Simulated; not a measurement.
# Ag6Te4Rb2, a composed functional: a self-consistent calculation at fixed positions

Program: an electronic-structure code (development build), plane waves with its own PAW datasets. The cell is strained, with displaced atoms. It was generated, and needn't be a real material.

## Input

Lengths are in Å, energies in eV and positions fractional. Keys for the starting density, mixing and convergence are left out.

```yaml
crystal:
  lattice:
    - [0.046126, 4.522324, -0.029674]
    - [8.534377, -2.173515, -0.003407]
    - [3.516345, 0.090041, -8.243561]
  atoms:
    - { symbol: Ag, position: [0.684896, 0.386536, 0.546144] }
    - { symbol: Ag, position: [0.2969, 0.613097, 0.458903] }
    - { symbol: Te, position: [0.503369, 0.040274, 0.778138] }
    - { symbol: Te, position: [0.482257, 0.963935, 0.221231] }
    - { symbol: Te, position: [0.191223, 0.40444, 0.300771] }
    - { symbol: Te, position: [0.79694, 0.594235, 0.69835] }
    - { symbol: Ag, position: [0.065149, 0.129531, 0.588235] }
    - { symbol: Ag, position: [0.939405, 0.880715, 0.410149] }
    - { symbol: Rb, position: [0.132446, 0.275273, 0.950696] }
    - { symbol: Rb, position: [0.860984, 0.726442, 0.048959] }
    - { symbol: Ag, position: [0.585345, 0.177438, 0.374531] }
    - { symbol: Ag, position: [0.405318, 0.823404, 0.625247] }
kpoints:
  mp_grid: { grid: [4, 3, 3], shift: [0.0, 0.5, 0.0] }
magnetization:
  spin_polarized: false
scf:
  occupations: { method: fermi_dirac, width: 0.0444 }
  lower_state_search: "off"
hamiltonian:
  pseudopotentials: { kind: paw }
  xc:
    exchange: { pbe: { weight: 1.0, kappa: 0.707, mu: 0.1656 } }
    correlation: pbesol
basis:
  ecutwfc: 420
```

## Result

- Free energy: -79579.6381 eV per cell, -6631.6365 eV per atom (its zero depends on the PAW datasets)
- Energy extrapolated to zero smearing: -79579.6381 eV per cell
- Valence electrons: 196
- k-points at the start of the run: 19
- Spin: not polarised

Electrons near each atom are the smooth valence density's integral over a sphere (radii in Å: Ag 1.40, Te 1.40, Rb 1.40). The spheres may overlap, only waves up to 11 Å⁻¹ are summed, and the values aren't ionic charges.

| Atom | Electrons |
|---|---|
| Ag 1 | 18.12 |
| Ag 2 | 18.10 |
| Te 3 | 14.21 |
| Te 4 | 14.21 |
| Te 5 | 14.19 |
| Te 6 | 14.20 |
| Ag 7 | 18.14 |
| Ag 8 | 18.12 |
| Rb 9 | 7.46 |
| Rb 10 | 7.46 |
| Ag 11 | 18.12 |
| Ag 12 | 18.11 |

Long-wave Fourier components of the smooth valence density, as its integral over the cell times exp(-iG·r), in electrons:

| h k l | d, Å | Re | Im |
|---|---|---|---|
| 0 0 1 | 8.236 | -79.0 | 0.37 |
| 0 1 0 | 7.864 | 15.9 | -1.35 |
| 0 1 1 | 7.304 | -3.19 | -0.39 |
| 0 1 -1 | 4.817 | 9.89 | 1.51 |
| 0 1 2 | 4.437 | -3.32 | 1.53 |
| 1 0 0 | 4.361 | -16.7 | -2.43 |
| 1 -1 0 | 4.330 | -18.5 | -1.93 |
| 0 2 1 | 4.261 | 20.7 | -0.81 |
| 0 0 2 | 4.118 | 6.92 | -0.85 |
| 1 0 1 | 4.064 | -5.17 | 0.14 |
| 1 -1 -1 | 3.993 | -7.67 | -0.06 |
| 0 2 0 | 3.932 | 5.01 | -0.26 |
| 1 -1 1 | 3.689 | 17.6 | 1.01 |
| 1 0 -1 | 3.673 | 13.7 | 2.53 |

This state isn't known to be the ground state.
